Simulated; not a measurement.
# Sr8O8, PBE +U: a self-consistent calculation at fixed positions

Program: an electronic-structure code (development build), plane waves with its own PAW datasets. The cell is a crystal's, with a point defect. It was generated, and needn't be a real material.

## Input

Lengths are in Å, energies in eV and positions fractional. Keys for the starting density, mixing and convergence are left out.

```yaml
crystal:
  lattice:
    - [0.0, 5.19514278, 5.19514278]
    - [5.19514278, 0.0, 5.19514278]
    - [5.19514278, 5.19514278, 0.0]
  atoms:
    - { symbol: Sr, position: [0.0, 0.0, 0.0] }
    - { symbol: Sr, position: [0.007435648, 0.007435648, 0.492564352] }
    - { symbol: Sr, position: [0.007435648, 0.492564352, 0.007435648] }
    - { symbol: Sr, position: [0.007435648, 0.492564352, 0.492564352] }
    - { symbol: Sr, position: [0.492564352, 0.007435648, 0.007435648] }
    - { symbol: Sr, position: [0.492564352, 0.007435648, 0.492564352] }
    - { symbol: Sr, position: [0.492564352, 0.492564352, 0.007435648] }
    - { symbol: Sr, position: [0.5, 0.5, 0.5] }
    - { symbol: O, position: [0.25, 0.25, 0.25] }
    - { symbol: O, position: [0.25, 0.25, 0.75] }
    - { symbol: O, position: [0.25, 0.75, 0.25] }
    - { symbol: O, position: [0.25, 0.75, 0.75] }
    - { symbol: O, position: [0.75, 0.25, 0.25] }
    - { symbol: O, position: [0.75, 0.25, 0.75] }
    - { symbol: O, position: [0.75, 0.75, 0.25] }
    - { symbol: O, position: [0.75, 0.75, 0.75], spin: 1.0 }
kpoints:
  mp_grid: { grid: [3, 3, 3], shift: [0.0, 0.0, 0.0] }
magnetization:
  spin_polarized: true
scf:
  occupations: { method: gaussian, width: 0.0388 }
hamiltonian:
  pseudopotentials: { kind: paw }
  xc: pbe
  hubbard:
    projectors: all-electron-ortho-atomic
    sites: [{ species: O, l: p, u_eff: 7.73 }]
basis:
  ecutwfc: 420
total_charge: 1
```

## Result

- Free energy: -32910.4467 eV per cell, -2056.9029 eV per atom (its zero depends on the PAW datasets)
- Energy extrapolated to zero smearing: -32910.4467 eV per cell
- Valence electrons: 127
- k-points at the start of the run: 14 (the crystal's symmetry wasn't imposed)
- Spin: collinear
- Total spin moment of the cell: about 1.0 μB

Electrons near each atom are the smooth valence density's integral over a sphere (radii in Å: Sr 1.40, O 0.95). The spheres may overlap, only waves up to 11 Å⁻¹ are summed, and the values aren't ionic charges. The spin moments are the program's own, from other spheres that don't overlap.

| Atom | Electrons | Spin moment, μB |
|---|---|---|
| Sr 1 | 8.07 | 0.00 |
| Sr 2 | 8.07 | 0.00 |
| Sr 3 | 8.06 | 0.00 |
| Sr 4 | 8.06 | 0.00 |
| Sr 5 | 8.06 | 0.00 |
| Sr 6 | 8.06 | 0.00 |
| Sr 7 | 8.07 | 0.00 |
| Sr 8 | 8.07 | 0.00 |
| O 9 | 5.76 | 0.01 |
| O 10 | 5.71 | 0.00 |
| O 11 | 5.71 | 0.00 |
| O 12 | 5.71 | 0.00 |
| O 13 | 5.71 | 0.00 |
| O 14 | 5.71 | 0.00 |
| O 15 | 5.71 | 0.00 |
| O 16 | 5.46 | 0.91 |

Long-wave Fourier components of the smooth valence density, as its integral over the cell times exp(-iG·r), in electrons:

| h k l | d, Å | Re | Im |
|---|---|---|---|
| 0 0 1 | 5.999 | 0.00 | -2.51 |
| 0 1 0 | 5.999 | 0.00 | -2.46 |
| 1 0 0 | 5.999 | 0.00 | -2.46 |
| 1 1 1 | 5.999 | 0.00 | 2.51 |
| 0 1 1 | 5.195 | 0.40 | 0.00 |
| 1 0 1 | 5.195 | 0.40 | 0.00 |
| 1 1 0 | 5.195 | 0.48 | 0.00 |
| 0 1 -1 | 3.674 | -0.25 | 0.00 |
| 1 0 -1 | 3.674 | -0.25 | 0.00 |
| 1 1 2 | 3.674 | -0.31 | 0.00 |
| 1 2 1 | 3.674 | -0.25 | 0.00 |
| 1 -1 0 | 3.674 | -0.07 | 0.00 |
| 2 1 1 | 3.674 | -0.25 | 0.00 |
| 0 1 2 | 3.133 | 0.00 | -0.12 |

This state isn't known to be the ground state.
